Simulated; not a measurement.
# BaHAg2Se4, a composed functional: a self-consistent calculation at fixed positions

Program: an electronic-structure code (development build), plane waves with its own PAW datasets. The cell is a known structure type with other elements put in, at an estimated volume. It was generated, and needn't be a real material.

## Input

Lengths are in Å, energies in eV and positions fractional. Keys for the starting density, mixing and convergence are left out.

```yaml
crystal:
  lattice:
    - [-3.427113, 3.612065, 4.015734]
    - [3.427113, -3.612065, 4.015734]
    - [3.427113, 3.612065, -4.015734]
  atoms:
    - { symbol: Ba, position: [0.0, 0.0, 0.0] }
    - { symbol: H, position: [0.5, 0.5, 0.0] }
    - { symbol: Ag, position: [0.69269, 0.19269, 0.5] }
    - { symbol: Ag, position: [0.30731, 0.80731, 0.5] }
    - { symbol: Se, position: [0.52386, 0.53313, 0.40103] }
    - { symbol: Se, position: [0.1321, 0.12283, 0.59897] }
    - { symbol: Se, position: [0.47614, 0.87717, 0.00927] }
    - { symbol: Se, position: [0.8679, 0.46687, 0.99073] }
kpoints:
  mp_grid: { grid: [4, 4, 4], shift: [0.0, 0.0, 0.0] }
magnetization:
  spin_polarized: false
scf:
  occupations: { method: fermi_dirac }
  lower_state_search: "off"
hamiltonian:
  pseudopotentials: { kind: paw }
  xc: { exchange: { pbe: 0.4, rpbe: 0.6 }, correlation: pbesol }
basis:
  ecutwfc: 420
```

## Result

- Free energy: -43108.8053 eV per cell, -5388.6007 eV per atom (its zero depends on the PAW datasets)
- Energy extrapolated to zero smearing: -43108.7073 eV per cell
- Valence electrons: 113
- k-points at the start of the run: 18
- Spin: not polarised

Electrons near each atom are the smooth valence density's integral over a sphere (radii in Å: Ba 1.40, H 0.66, Ag 1.40, Se 1.40). The spheres may overlap, only waves up to 11 Å⁻¹ are summed, and the values aren't ionic charges.

| Atom | Electrons |
|---|---|
| Ba 1 | 7.39 |
| H 2 | 0.43 |
| Ag 3 | 18.06 |
| Ag 4 | 18.06 |
| Se 5 | 14.91 |
| Se 6 | 14.91 |
| Se 7 | 14.91 |
| Se 8 | 14.91 |

Long-wave Fourier components of the smooth valence density, as its integral over the cell times exp(-iG·r), in electrons:

| h k l | d, Å | Re | Im |
|---|---|---|---|
| 0 1 -1 | 5.371 | -14.5 | 0.00 |
| 1 0 0 | 5.371 | -14.5 | 0.00 |
| 0 1 0 | 5.214 | 10.0 | 0.00 |
| 1 0 -1 | 5.214 | 10.0 | 0.00 |
| 0 0 1 | 4.972 | -19.8 | 0.00 |
| 1 -1 0 | 4.972 | -19.8 | 0.00 |
| 1 1 -1 | 4.016 | -44.7 | 0.00 |
| 1 -1 1 | 3.612 | -4.18 | 0.00 |
| 1 -1 -1 | 3.427 | -7.51 | 0.00 |
| 0 2 -1 | 3.124 | 21.4 | 33.5 |
| 1 1 0 | 3.124 | 21.4 | -33.5 |
| 1 1 -2 | 3.124 | 21.4 | -33.5 |
| 2 0 -1 | 3.124 | 21.4 | 33.5 |
| 0 1 -2 | 2.969 | 16.0 | 23.0 |

This state isn't known to be the ground state.
